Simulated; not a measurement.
# N2Ag2O2C2, PBE: a self-consistent calculation at fixed positions

Program: an electronic-structure code (development build), plane waves with its own PAW datasets. The cell matches entry 2310529 of the Crystallography Open Database, at 1.028 times its volume per atom.

## Input

Lengths are in Å, energies in eV and positions fractional. Keys for the starting density, mixing and convergence are left out.

```yaml
crystal:
  lattice:
    - [5.524, 0.0, 0.0]
    - [0.0, 6.431377, 0.0]
    - [0.0, 0.0, 3.447832]
  atoms:
    - { symbol: "N", position: [0.7865, 0.25, 0.2211] }
    - { symbol: "N", position: [0.2135, 0.75, 0.7789] }
    - { symbol: Ag, position: [0.0, 0.0, 0.0] }
    - { symbol: Ag, position: [0.0, 0.5, 0.0] }
    - { symbol: O, position: [0.3772, 0.25, 0.4415] }
    - { symbol: O, position: [0.6228, 0.75, 0.5585] }
    - { symbol: C, position: [0.5792, 0.25, 0.3259] }
    - { symbol: C, position: [0.4208, 0.75, 0.6741] }
kpoints:
  mp_grid: { grid: [3, 3, 5], shift: [0.5, 0.5, 0.0] }
magnetization:
  spin_polarized: false
scf:
  occupations: { method: fermi_dirac }
  lower_state_search: "off"
hamiltonian:
  pseudopotentials: { kind: paw }
  xc: pbe
basis:
  ecutwfc: 420
```

## Result

- Free energy: -17582.8208 eV per cell, -2197.8526 eV per atom (its zero depends on the PAW datasets)
- Energy extrapolated to zero smearing: -17582.8208 eV per cell
- Valence electrons: 68
- k-points at the start of the run: 16
- Spin: not polarised

Electrons near each atom are the smooth valence density's integral over a sphere (radii in Å: N 1.02, Ag 1.40, O 0.95, C 1.06). The spheres may overlap, only waves up to 11 Å⁻¹ are summed, and the values aren't ionic charges.

| Atom | Electrons |
|---|---|
| N 1 | 5.39 |
| N 2 | 5.39 |
| Ag 3 | 18.01 |
| Ag 4 | 18.01 |
| O 5 | 5.98 |
| O 6 | 5.98 |
| C 7 | 5.62 |
| C 8 | 5.62 |

Long-wave Fourier components of the smooth valence density, as its integral over the cell times exp(-iG·r), in electrons:

| h k l | d, Å | Re | Im |
|---|---|---|---|
| 1 0 0 | 5.524 | 21.7 | 0.00 |
| 1 1 0 | 4.191 | 3.55 | 0.00 |
| 1 -1 0 | 4.191 | -3.55 | 0.00 |
| 0 0 1 | 3.448 | 17.8 | 0.00 |
| 0 2 0 | 3.216 | 5.51 | 0.00 |
| 0 1 1 | 3.039 | -13.7 | 0.00 |
| 0 1 -1 | 3.039 | 13.7 | 0.00 |
| 1 0 1 | 2.925 | 38.5 | 0.00 |
| 1 0 -1 | 2.925 | 26.5 | 0.00 |
| 1 2 0 | 2.779 | 31.9 | 0.00 |
| 1 -2 0 | 2.779 | 31.9 | 0.00 |
| 2 0 0 | 2.762 | 20.1 | 0.00 |
| 1 1 1 | 2.663 | 9.12 | 0.00 |
| 1 1 -1 | 2.663 | 1.96 | 0.00 |

This state isn't known to be the ground state.
